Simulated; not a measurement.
# PSrS4Zn, LDA with spin-orbit coupling: a self-consistent calculation at fixed positions

Program: an electronic-structure code (development build), plane waves with its own PAW datasets. The cell is a known structure type with other elements put in, at an estimated volume, with no exact symmetry. It was generated, and needn't be a real material.

## Input

Lengths are in Å, energies in eV and positions fractional. Keys for the starting density, mixing and convergence are left out.

```yaml
crystal:
  lattice:
    - [-0.00294263, 6.11987873, 0.00861805]
    - [6.12569904, -0.00294263, 0.00588825]
    - [3.0568039, 3.05177395, -4.74845914]
  atoms:
    - { symbol: P, position: [0.785644, 0.251209, 0.490682] }
    - { symbol: Sr, position: [0.523907, 0.476648, 0.999558] }
    - { symbol: S, position: [0.373323, 0.926699, 0.742207] }
    - { symbol: S, position: [0.085592, 0.202036, 0.211098] }
    - { symbol: S, position: [0.872605, 0.38789, 0.714201] }
    - { symbol: S, position: [0.658445, 0.606772, 0.267248] }
    - { symbol: Zn, position: [0.02409, 0.011959, 0.011439] }
kpoints:
  mp_grid: { grid: [4, 4, 4], shift: [0.5, 0.5, 0.5] }
magnetization:
  noncollinear: true
  spin_orbit: true
scf:
  occupations: { method: fermi_dirac, width: 0.062 }
hamiltonian:
  pseudopotentials: { kind: paw_fr }
  xc: lda
basis:
  ecutwfc: 420
```

## Result

- Free energy: -10897.7489 eV per cell, -1556.8213 eV per atom (its zero depends on the PAW datasets)
- Energy extrapolated to zero smearing: -10897.7160 eV per cell
- Valence electrons: 51
- k-points at the start of the run: 32
- Spin: spinor wavefunctions, with every site's spin moment under 0.01 μB

Electrons near each atom are the smooth valence density's integral over a sphere (radii in Å: P 1.39, Sr 1.40, S 1.32, Zn 1.40). The spheres may overlap, only waves up to 11 Å⁻¹ are summed, and the values aren't ionic charges.

| Atom | Electrons |
|---|---|
| P 1 | 4.75 |
| Sr 2 | 8.41 |
| S 3 | 5.23 |
| S 4 | 5.62 |
| S 5 | 5.43 |
| S 6 | 5.26 |
| Zn 7 | 11.29 |

Long-wave Fourier components of the smooth valence density, as its integral over the cell times exp(-iG·r), in electrons:

| h k l | d, Å | Re | Im |
|---|---|---|---|
| 0 1 0 | 5.154 | 1.39 | -7.54 |
| 1 0 0 | 5.153 | 5.12 | 4.24 |
| 0 1 1 | 5.146 | 3.64 | 2.90 |
| 1 0 1 | 5.140 | 4.62 | -7.42 |
| 0 0 1 | 4.756 | 13.3 | -0.78 |
| 1 -1 0 | 4.332 | 12.2 | -2.40 |
| 1 1 1 | 4.327 | 13.0 | -2.00 |
| 1 1 0 | 3.206 | 13.3 | -13.9 |
| 1 -1 -1 | 3.203 | 14.0 | 9.17 |
| 1 -1 1 | 3.201 | 18.4 | -12.8 |
| 1 1 2 | 3.195 | 14.6 | 7.82 |
| 0 2 1 | 3.063 | 4.89 | 2.43 |
| 2 0 1 | 3.060 | 4.38 | -6.49 |
| 1 0 -1 | 2.818 | 2.99 | -1.22 |

This state isn't known to be the ground state.
